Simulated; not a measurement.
# LaP, PBE0 with spin-orbit coupling: a self-consistent calculation at fixed positions

Program: an electronic-structure code (development build), plane waves with its own PAW datasets. The cell is a known structure type with other elements put in, at an estimated volume. It was generated, and needn't be a real material.

## Input

Lengths are in Å, energies in eV and positions fractional. Keys for the starting density, mixing and convergence are left out.

```yaml
crystal:
  lattice:
    - [0.0, 2.981446, 2.981446]
    - [2.981446, 0.0, 2.981446]
    - [2.981446, 2.981446, 0.0]
  atoms:
    - { symbol: La, position: [0.0, 0.0, 0.0] }
    - { symbol: P, position: [0.5, 0.5, 0.5] }
kpoints:
  mp_grid: { grid: [3, 3, 3], shift: [0, 0, 0] }
magnetization:
  noncollinear: true
  spin_orbit: true
scf:
  occupations: { method: fermi_dirac, width: 0.0665 }
hamiltonian:
  pseudopotentials: { kind: paw_fr }
  xc: pbe0
basis:
  ecutwfc: 420
```

## Result

The hybrid ran on the mesh above. Its free energy and density were then corrected to a 5×5×5 mesh, by adding the change that a PBE run showed between the two meshes.

- Free energy: -7011.6762 eV per cell, -3505.8381 eV per atom (its zero depends on the PAW datasets)
- Valence electrons: 16
- k-points at the start of the run: 4
- Spin: spinor wavefunctions, with every site's spin moment under 0.01 μB

Electrons near each atom are the smooth valence density's integral over a sphere (radii in Å: La 1.40, P 1.39). The spheres may overlap, only waves up to 11 Å⁻¹ are summed, and the values aren't ionic charges.

| Atom | Electrons |
|---|---|
| La 1 | 8.14 |
| P 2 | 4.64 |

Long-wave Fourier components of the smooth valence density, as its integral over the cell times exp(-iG·r), in electrons:

| h k l | d, Å | Re | Im |
|---|---|---|---|
| 0 0 1 | 3.443 | 2.45 | 0.00 |
| 0 1 0 | 3.443 | 2.45 | 0.00 |
| 1 0 0 | 3.443 | 2.45 | 0.00 |
| 1 1 1 | 3.443 | 2.45 | 0.00 |
| 0 1 1 | 2.981 | 5.79 | 0.00 |
| 1 0 1 | 2.981 | 5.79 | 0.00 |
| 1 1 0 | 2.981 | 5.79 | 0.00 |
| 0 1 -1 | 2.108 | 2.13 | 0.00 |
| 1 0 -1 | 2.108 | 2.13 | 0.00 |
| 1 1 2 | 2.108 | 2.13 | 0.00 |
| 1 2 1 | 2.108 | 2.13 | 0.00 |
| 1 -1 0 | 2.108 | 2.13 | 0.00 |
| 2 1 1 | 2.108 | 2.13 | 0.00 |
| 0 1 2 | 1.798 | 0.91 | 0.00 |

This state isn't known to be the ground state.
